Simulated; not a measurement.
# LiCl, r2SCAN: a self-consistent calculation at fixed positions

Program: an electronic-structure code (development build), plane waves with its own PAW datasets. The cell is a known structure type with other elements put in, at an estimated volume, with no exact symmetry. It was generated, and needn't be a real material.

## Input

Lengths are in Å, energies in eV and positions fractional. Keys for the starting density, mixing and convergence are left out.

```yaml
crystal:
  lattice:
    - [-0.030403, 2.74789221, 2.75791563]
    - [2.68271779, 0.04503151, 2.68248112]
    - [2.72598434, 2.71572425, 0.00176497]
  atoms:
    - { symbol: Li, position: [0.961703, 0.014803, 0.992819] }
    - { symbol: Cl, position: [0.490275, 0.463425, 0.553585] }
kpoints:
  mp_grid: { grid: [6, 6, 6], shift: [0.5, 0.5, 0.0] }
magnetization:
  spin_polarized: false
scf:
  occupations: { method: methfessel_paxton, width: 0.0817 }
  lower_state_search: "off"
hamiltonian:
  pseudopotentials: { kind: paw }
  xc: r2scan
basis:
  ecutwfc: 500
```

## Result

- Free energy: -1292.6813 eV per cell, -646.3406 eV per atom (its zero depends on the PAW datasets)
- Energy extrapolated to zero smearing: -1292.6813 eV per cell
- Valence electrons: 10
- k-points at the start of the run: 108
- Spin: not polarised

Electrons near each atom are the smooth valence density's integral over a sphere (radii in Å: Li 1.40, Cl 1.28). The spheres may overlap, only waves up to 11 Å⁻¹ are summed, and the values aren't ionic charges.

| Atom | Electrons |
|---|---|
| Li 1 | 2.44 |
| Cl 2 | 6.24 |

Long-wave Fourier components of the smooth valence density, as its integral over the cell times exp(-iG·r), in electrons:

| h k l | d, Å | Re | Im |
|---|---|---|---|
| 1 0 0 | 3.189 | -2.07 | 0.22 |
| 1 1 1 | 3.142 | -1.98 | 0.55 |
| 0 0 1 | 3.139 | -1.73 | 1.36 |
| 0 1 0 | 3.073 | -1.76 | -1.03 |
| 0 1 1 | 2.719 | 4.71 | -0.40 |
| 1 1 0 | 2.718 | 4.58 | 1.11 |
| 1 0 1 | 2.708 | 4.51 | -0.32 |
| 1 0 -1 | 1.949 | 2.58 | 0.76 |
| 2 1 1 | 1.946 | 2.55 | 0.64 |
| 1 1 2 | 1.924 | 2.50 | -0.09 |
| 1 -1 0 | 1.914 | 2.50 | 0.29 |
| 1 2 1 | 1.897 | 2.53 | 0.35 |
| 0 1 -1 | 1.892 | 2.35 | 0.38 |
| 2 1 0 | 1.663 | 0.73 | 0.34 |

This state isn't known to be the ground state.
